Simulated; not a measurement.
# Pb2Se2O6, r2SCAN: a self-consistent calculation at fixed positions

Program: an electronic-structure code (development build), plane waves with its own PAW datasets. The cell is a slab in vacuum. It was generated, and needn't be a real material.

## Input

Lengths are in Å, energies in eV and positions fractional. Keys for the starting density, mixing and convergence are left out.

```yaml
crystal:
  lattice:
    - [5.586218, 0.0, 0.0]
    - [0.20035, 6.573065, 0.0]
    - [0.0, 0.0, 20.53224531]
  atoms:
    - { symbol: Pb, position: [0.268055, 0.174412, 0.52952748] }
    - { symbol: Pb, position: [0.764925, 0.622498, 0.47243177] }
    - { symbol: Se, position: [0.749944, 0.146551, 0.41398298] }
    - { symbol: Se, position: [0.275806, 0.650274, 0.58601703] }
    - { symbol: O, position: [0.765184, 0.981938, 0.54241747] }
    - { symbol: O, position: [0.256636, 0.816436, 0.45825908] }
    - { symbol: O, position: [0.515427, 0.300885, 0.43732921] }
    - { symbol: O, position: [0.037332, 0.50081, 0.56310968] }
    - { symbol: O, position: [0.508709, 0.49887, 0.56250766] }
    - { symbol: O, position: [0.990431, 0.296265, 0.43536913] }
kpoints:
  mp_grid: { grid: [3, 3, 1], shift: [0.0, 0.5, 0.0] }
magnetization:
  spin_polarized: false
scf:
  occupations: { method: gaussian, width: 0.0205 }
  lower_state_search: "off"
hamiltonian:
  pseudopotentials: { kind: paw }
  xc: r2scan
efield:
  axis: 3
  dipole_correction: true
basis:
  ecutwfc: 500
```

## Result

- Free energy: -38196.9399 eV per cell, -3819.6940 eV per atom (its zero depends on the PAW datasets)
- Energy extrapolated to zero smearing: -38196.9399 eV per cell
- Valence electrons: 96
- k-points at the start of the run: 5
- Spin: not polarised

Electrons near each atom are the smooth valence density's integral over a sphere (radii in Å: Pb 1.40, Se 1.40, O 0.95). The spheres may overlap, only waves up to 11 Å⁻¹ are summed, and the values aren't ionic charges.

| Atom | Electrons |
|---|---|
| Pb 1 | 11.70 |
| Pb 2 | 11.71 |
| Se 3 | 15.79 |
| Se 4 | 15.86 |
| O 5 | 5.32 |
| O 6 | 5.32 |
| O 7 | 5.70 |
| O 8 | 5.67 |
| O 9 | 5.73 |
| O 10 | 5.66 |

Long-wave Fourier components of the smooth valence density, as its integral over the cell times exp(-iG·r), in electrons:

| h k l | d, Å | Re | Im |
|---|---|---|---|
| 0 0 1 | 20.532 | -87.8 | 0.13 |
| 0 0 2 | 10.266 | 65.6 | -0.25 |
| 0 0 3 | 6.844 | -35.8 | 0.36 |
| 0 1 0 | 6.573 | -9.52 | -7.01 |
| 0 1 1 | 6.260 | -2.84 | -2.13 |
| 0 1 -1 | 6.260 | 19.9 | 14.6 |
| 1 0 0 | 5.584 | -2.23 | 0.06 |
| 0 1 2 | 5.536 | 12.7 | 9.53 |
| 0 1 -2 | 5.536 | -24.5 | -17.8 |
| 1 0 1 | 5.388 | 17.3 | -1.48 |
| 1 0 -1 | 5.388 | -13.5 | 1.35 |
| 0 0 4 | 5.133 | 6.24 | -0.45 |
| 1 0 2 | 4.905 | -27.2 | 2.49 |
| 1 0 -2 | 4.905 | 24.9 | -2.34 |

This state isn't known to be the ground state.
